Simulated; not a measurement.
# V2Cl4, LDA: a self-consistent calculation at fixed positions

Program: an electronic-structure code (development build), plane waves with its own PAW datasets. The cell is a known structure type with other elements put in, at an estimated volume. It was generated, and needn't be a real material.

## Input

Lengths are in Å, energies in eV and positions fractional. Keys for the starting density, mixing and convergence are left out.

```yaml
crystal:
  lattice:
    - [1.7992908, 1.03881853, 5.86056242]
    - [-1.7992908, 3.11646459, 0.0]
    - [5.39787239, -1.03881853, -5.86056242]
  atoms:
    - { symbol: V, position: [0.0, 0.0, 0.0], spin: 2, spin_axis: [1.0, 0.0, 0.0] }
    - { symbol: V, position: [0.5, 0.0, 0.5], spin: 2, spin_axis: [-0.5, 0.86602, 0.0] }
    - { symbol: Cl, position: [0.178265, 0.41087, 0.410865] }
    - { symbol: Cl, position: [0.678265, 0.41087, 0.910865] }
    - { symbol: Cl, position: [0.321735, 0.58913, 0.089135] }
    - { symbol: Cl, position: [0.821735, 0.58913, 0.589135] }
kpoints:
  mp_grid: { grid: [4, 6, 3], shift: [0.0, 0.0, 0.0] }
magnetization:
  noncollinear: true
  spin_orbit: false
scf:
  occupations: { method: fermi_dirac }
hamiltonian:
  pseudopotentials: { kind: paw }
  xc: lda
basis:
  ecutwfc: 420
```

## Result

- Free energy: -9903.1547 eV per cell, -1650.5258 eV per atom (its zero depends on the PAW datasets)
- Energy extrapolated to zero smearing: -9903.1487 eV per cell
- Valence electrons: 54
- k-points at the start of the run: 28
- Spin: spinor wavefunctions
- Total spin moment of the cell: about (0.0, 0.0, 0.0) μB

Electrons near each atom are the smooth valence density's integral over a sphere (radii in Å: V 1.40, Cl 1.28). The spheres may overlap, only waves up to 11 Å⁻¹ are summed, and the values aren't ionic charges. The spin moments are the program's own, under a smooth weight round each atom that overlaps its neighbours', so an atom can show some of a neighbour's spin and they needn't add up to the total.

| Atom | Electrons | Spin moment (x, y, z), μB |
|---|---|---|
| V 1 | 12.05 | 1.94, -1.12, 0.00 |
| V 2 | 12.05 | -1.94, 1.12, 0.00 |
| Cl 3 | 6.24 | -0.02, 0.01, 0.00 |
| Cl 4 | 6.24 | 0.02, -0.01, 0.00 |
| Cl 5 | 6.24 | 0.02, -0.01, 0.00 |
| Cl 6 | 6.24 | -0.02, 0.01, 0.00 |

Long-wave Fourier components of the smooth valence density, as the integral over the cell of the density times exp(-iG·r), in electrons:

| h k l | d, Å | Re | Im |
|---|---|---|---|
| 1 0 -1 | 5.861 | 25.1 | 0.00 |
| 0 1 0 | 3.069 | 4.82 | 0.00 |
| 0 1 -2 | 3.069 | 4.82 | 0.00 |
| 1 0 1 | 3.069 | 4.85 | 0.00 |
| 1 -1 1 | 2.937 | 22.3 | 0.00 |
| 1 1 -1 | 2.937 | 22.3 | 0.00 |
| 0 0 2 | 2.937 | 22.3 | 0.00 |
| 2 0 -2 | 2.930 | 3.44 | 0.00 |
| 1 1 -3 | 2.542 | 8.07 | 0.00 |
| 1 -1 -1 | 2.542 | 8.07 | 0.00 |
| 2 0 0 | 2.542 | 8.12 | 0.00 |
| 1 0 -3 | 2.332 | 21.8 | 0.00 |
| 2 1 -2 | 2.332 | 21.9 | 0.00 |
| 2 -1 0 | 2.332 | 21.9 | 0.00 |

This state isn't known to be the ground state.
